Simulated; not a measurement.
# SrCoO3Te4Sb2Ag2, PBE: a self-consistent calculation at fixed positions

Program: an electronic-structure code (development build), plane waves with its own PAW datasets. The cell is a stack of two films. It was generated, and needn't be a real material.

## Input

Lengths are in Å, energies in eV and positions fractional. Keys for the starting density, mixing and convergence are left out.

```yaml
crystal:
  lattice:
    - [4.140097, -0.015689, -0.002576]
    - [-0.015689, 4.125877, -0.004022]
    - [-0.011176, -0.017447, 17.891035]
  atoms:
    - { symbol: Sr, position: [0.780378, 0.058497, 0.046709] }
    - { symbol: Co, position: [0.318209, 0.561066, 0.143272] }
    - { symbol: O, position: [0.174097, 0.535745, 0.035967] }
    - { symbol: O, position: [0.728206, 0.524443, 0.13944] }
    - { symbol: O, position: [0.246107, 0.99968, 0.141557] }
    - { symbol: Te, position: [0.305831, 0.871772, 0.520454] }
    - { symbol: Te, position: [0.341494, 0.893304, 0.894559] }
    - { symbol: Te, position: [0.820627, 0.417842, 0.308223] }
    - { symbol: Te, position: [0.792861, 0.369184, 0.704238] }
    - { symbol: Sb, position: [0.299182, 0.886302, 0.316395] }
    - { symbol: Sb, position: [0.251274, 0.93289, 0.708853] }
    - { symbol: Ag, position: [0.813906, 0.386569, 0.519971] }
    - { symbol: Ag, position: [0.746153, 0.399202, 0.894319] }
kpoints:
  mp_grid: { grid: [4, 4, 1], shift: [0.0, 0.0, 0.0] }
magnetization:
  spin_polarized: false
scf:
  occupations: { method: fermi_dirac }
  lower_state_search: "off"
hamiltonian:
  pseudopotentials: { kind: paw }
  xc: pbe
basis:
  ecutwfc: 420
```

## Result

- Free energy: -66439.6941 eV per cell, -5110.7457 eV per atom (its zero depends on the PAW datasets)
- Energy extrapolated to zero smearing: -66439.5091 eV per cell
- Valence electrons: 177
- k-points at the start of the run: 10
- Spin: not polarised

Electrons near each atom are the smooth valence density's integral over a sphere (radii in Å: Sr 1.40, Co 1.39, O 0.95, Te 1.40, Sb 1.40, Ag 1.40). The spheres may overlap, only waves up to 11 Å⁻¹ are summed, and the values aren't ionic charges.

| Atom | Electrons |
|---|---|
| Sr 1 | 8.04 |
| Co 2 | 17.25 |
| O 3 | 5.47 |
| O 4 | 5.59 |
| O 5 | 5.52 |
| Te 6 | 14.01 |
| Te 7 | 14.10 |
| Te 8 | 14.09 |
| Te 9 | 14.18 |
| Sb 10 | 12.97 |
| Sb 11 | 13.06 |
| Ag 12 | 17.92 |
| Ag 13 | 18.04 |

Long-wave Fourier components of the smooth valence density, as its integral over the cell times exp(-iG·r), in electrons:

| h k l | d, Å | Re | Im |
|---|---|---|---|
| 0 0 1 | 17.891 | 6.32 | 0.20 |
| 0 0 2 | 8.945 | 1.67 | -5.90 |
| 0 0 3 | 5.964 | -12.0 | 10.0 |
| 0 0 4 | 4.473 | -6.21 | -2.95 |
| 1 0 0 | 4.140 | -3.01 | -2.70 |
| 0 1 0 | 4.126 | -18.3 | -0.80 |
| 1 0 -1 | 4.035 | 3.78 | -6.76 |
| 1 0 1 | 4.032 | -21.7 | -3.87 |
| 0 1 -1 | 4.022 | -17.0 | -7.85 |
| 0 1 1 | 4.019 | 4.00 | 14.5 |
| 1 0 -2 | 3.759 | 14.7 | 9.79 |
| 1 0 2 | 3.755 | -13.1 | 3.95 |
| 0 1 -2 | 3.749 | -3.65 | -9.23 |
| 0 1 2 | 3.744 | 1.69 | 6.88 |

This state isn't known to be the ground state.
